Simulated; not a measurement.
# Tl4Ir8, PBE: a self-consistent calculation at fixed positions

Program: an electronic-structure code (development build), plane waves with its own PAW datasets. The cell is disordered. It was generated, and needn't be a real material.

## Input

Lengths are in Å, energies in eV and positions fractional. Keys for the starting density, mixing and convergence are left out.

```yaml
crystal:
  lattice:
    - [5.356414, 0.812031, 0.69584]
    - [0.379111, 7.685196, 0.003044]
    - [-1.187873, 0.340284, 5.884714]
  atoms:
    - { symbol: Tl, position: [0.846453, 0.650455, 0.943751] }
    - { symbol: Tl, position: [0.334551, 0.662954, 0.811864] }
    - { symbol: Tl, position: [0.24192, 0.195319, 0.350558] }
    - { symbol: Tl, position: [0.314248, 0.538478, 0.25164] }
    - { symbol: Ir, position: [0.603546, 0.027216, 0.827601] }
    - { symbol: Ir, position: [0.696003, 0.363113, 0.745166] }
    - { symbol: Ir, position: [0.113892, 0.007856, 0.896757] }
    - { symbol: Ir, position: [0.737898, 0.281279, 0.206152] }
    - { symbol: Ir, position: [0.437211, 0.83751, 0.42826] }
    - { symbol: Ir, position: [0.205872, 0.334533, 0.769614] }
    - { symbol: Ir, position: [0.85183, 0.91607, 0.243191] }
    - { symbol: Ir, position: [0.891428, 0.601181, 0.490995] }
kpoints:
  mp_grid: { grid: [4, 3, 3], shift: [0.0, 0.0, 0.5] }
magnetization:
  spin_polarized: false
scf:
  occupations: { method: fermi_dirac }
  lower_state_search: "off"
hamiltonian:
  pseudopotentials: { kind: paw }
  xc: pbe
basis:
  ecutwfc: 420
```

## Result

- Free energy: -141246.9972 eV per cell, -11770.5831 eV per atom (its zero depends on the PAW datasets)
- Energy extrapolated to zero smearing: -141246.7326 eV per cell
- Valence electrons: 188
- k-points at the start of the run: 19
- Spin: not polarised

Electrons near each atom are the smooth valence density's integral over a sphere (radii in Å: Tl 1.40, Ir 1.40). The spheres may overlap, only waves up to 11 Å⁻¹ are summed, and the values aren't ionic charges.

| Atom | Electrons |
|---|---|
| Tl 1 | 11.44 |
| Tl 2 | 11.53 |
| Tl 3 | 11.34 |
| Tl 4 | 11.46 |
| Ir 5 | 15.63 |
| Ir 6 | 15.77 |
| Ir 7 | 15.65 |
| Ir 8 | 15.64 |
| Ir 9 | 15.72 |
| Ir 10 | 15.81 |
| Ir 11 | 15.68 |
| Ir 12 | 15.77 |

Long-wave Fourier components of the smooth valence density, as its integral over the cell times exp(-iG·r), in electrons:

| h k l | d, Å | Re | Im |
|---|---|---|---|
| 0 1 0 | 7.530 | -1.27 | -2.40 |
| 0 0 1 | 5.991 | 4.34 | 9.25 |
| 1 0 0 | 5.342 | 0.96 | 7.75 |
| 1 1 0 | 4.838 | -3.78 | 0.83 |
| 0 1 1 | 4.833 | 19.9 | -15.7 |
| 0 1 -1 | 4.556 | 3.31 | -1.33 |
| 1 0 -1 | 4.136 | -1.00 | 10.0 |
| 1 -1 0 | 3.995 | -3.92 | -1.32 |
| 1 0 1 | 3.853 | 14.5 | -0.39 |
| 1 1 -1 | 3.812 | 10.1 | 18.6 |
| 0 2 0 | 3.765 | 2.85 | 6.44 |
| 1 1 1 | 3.717 | 25.7 | 3.57 |
| 1 -1 -1 | 3.463 | 1.42 | 6.27 |
| 1 2 0 | 3.417 | -1.41 | -8.71 |

This state isn't known to be the ground state.
